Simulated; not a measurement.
# NiO2H2, PBE: a self-consistent calculation at fixed positions

Program: an electronic-structure code (development build), plane waves with its own PAW datasets. The cell matches entry 1548811 of the Crystallography Open Database, at 0.985 times its volume per atom.

## Input

Lengths are in Å, energies in eV and positions fractional. Keys for the starting density, mixing and convergence are left out.

```yaml
crystal:
  lattice:
    - [3.11095, 0.0, 0.0]
    - [-1.555475, 2.694164, 0.0]
    - [0.0, 0.0, 4.582652]
  atoms:
    - { symbol: Ni, position: [0.0, 0.0, 0.0] }
    - { symbol: O, position: [0.3333, 0.6667, 0.2153] }
    - { symbol: O, position: [0.6667, 0.3333, 0.7847] }
    - { symbol: H, position: [0.3333, 0.6667, 0.4537] }
    - { symbol: H, position: [0.6667, 0.3333, 0.5463] }
kpoints:
  mp_grid: { grid: [7, 7, 4], shift: [0.0, 0.0, 0.0] }
magnetization:
  spin_polarized: false
scf:
  occupations: { method: tetrahedron }
  lower_state_search: "off"
hamiltonian:
  pseudopotentials: { kind: paw }
  xc: pbe
basis:
  ecutwfc: 420
```

## Result

- Free energy: -7004.3154 eV per cell, -1400.8631 eV per atom (its zero depends on the PAW datasets)
- Valence electrons: 32
- k-points at the start of the run: 60
- Spin: not polarised

Electrons near each atom are the smooth valence density's integral over a sphere (radii in Å: Ni 1.38, O 0.95, H 0.66). The spheres may overlap, only waves up to 11 Å⁻¹ are summed, and the values aren't ionic charges.

| Atom | Electrons |
|---|---|
| Ni 1 | 17.87 |
| O 2 | 5.73 |
| O 3 | 5.73 |
| H 4 | 0.80 |
| H 5 | 0.80 |

Long-wave Fourier components of the smooth valence density, as its integral over the cell times exp(-iG·r), in electrons:

| h k l | d, Å | Re | Im |
|---|---|---|---|
| 0 0 1 | 4.583 | 16.6 | 0.00 |
| 0 1 0 | 2.694 | 8.29 | 0.00 |
| 1 0 0 | 2.694 | 8.29 | 0.00 |
| 1 -1 0 | 2.694 | 8.28 | 0.00 |
| 0 1 1 | 2.322 | 17.6 | 0.00 |
| 0 1 -1 | 2.322 | 5.07 | 0.00 |
| 1 0 1 | 2.322 | 5.07 | 0.00 |
| 1 0 -1 | 2.322 | 17.6 | 0.00 |
| 1 -1 1 | 2.322 | 17.6 | 0.00 |
| 1 -1 -1 | 2.322 | 5.07 | 0.00 |
| 0 0 2 | 2.291 | 5.73 | 0.00 |
| 0 1 2 | 1.745 | 12.8 | 0.00 |
| 0 1 -2 | 1.745 | 9.82 | 0.00 |
| 1 0 2 | 1.745 | 9.82 | 0.00 |

This state isn't known to be the ground state.
